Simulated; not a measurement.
# HfCo2Sn, a composed functional: a self-consistent calculation at fixed positions

Program: an electronic-structure code (development build), plane waves with its own PAW datasets. The cell is strained, with displaced atoms. It was generated, and needn't be a real material.

## Input

Lengths are in Å, energies in eV and positions fractional. Keys for the starting density, mixing and convergence are left out.

```yaml
crystal:
  lattice:
    - [0.044169, 3.123307, 3.008059]
    - [2.981639, 0.003857, 3.048371]
    - [3.0791, 3.26108, -0.093604]
  atoms:
    - { symbol: Hf, position: [0.010656, 0.985907, 0.975552] }
    - { symbol: Co, position: [0.270616, 0.247142, 0.254329] }
    - { symbol: Co, position: [0.737472, 0.729557, 0.781026] }
    - { symbol: Sn, position: [0.526546, 0.479599, 0.485661] }
kpoints:
  mp_grid: { grid: [3, 3, 3], shift: [0, 0, 0] }
magnetization:
  spin_polarized: false
scf:
  occupations: { method: gaussian, width: 0.0115 }
hamiltonian:
  pseudopotentials: { kind: paw }
  xc: { preset: r2scan0, exx: 0.154 }
basis:
  ecutwfc: 500
```

## Result

The hybrid ran on the mesh above. Its free energy and density were then corrected to a 5×5×5 mesh, by adding the change that an r2SCAN run showed between the two meshes.

- Free energy: -32028.1323 eV per cell, -8007.0331 eV per atom (its zero depends on the PAW datasets)
- Valence electrons: 74
- k-points at the start of the run: 14
- Spin: not polarised

Electrons near each atom are the smooth valence density's integral over a sphere (radii in Å: Hf 1.40, Co 1.39, Sn 1.40). The spheres may overlap, only waves up to 11 Å⁻¹ are summed, and the values aren't ionic charges.

| Atom | Electrons |
|---|---|
| Hf 1 | 24.17 |
| Co 2 | 17.01 |
| Co 3 | 17.01 |
| Sn 4 | 12.58 |

Long-wave Fourier components of the smooth valence density, as the integral over the cell of the density times exp(-iG·r), in electrons:

| h k l | d, Å | Re | Im |
|---|---|---|---|
| 0 0 1 | 3.691 | 12.2 | 1.89 |
| 1 1 1 | 3.548 | 11.7 | 2.75 |
| 0 1 0 | 3.538 | 8.35 | 0.40 |
| 1 0 0 | 3.483 | 7.04 | 0.33 |
| 1 0 1 | 3.186 | 0.64 | 4.50 |
| 1 1 0 | 3.073 | 0.60 | -1.16 |
| 0 1 1 | 3.006 | -0.59 | 6.96 |
| 0 1 -1 | 2.260 | 40.5 | 3.18 |
| 1 1 2 | 2.237 | 39.7 | 1.59 |
| 2 1 1 | 2.166 | 38.9 | -1.03 |
| 1 0 -1 | 2.166 | 38.6 | -2.62 |
| 1 -1 0 | 2.139 | 38.4 | -5.66 |
| 1 2 1 | 2.131 | 38.2 | 4.58 |
| 1 0 2 | 1.956 | 5.28 | 3.03 |

This state isn't known to be the ground state. Spin polarisation was switched off, and a magnetic state may lie much lower.
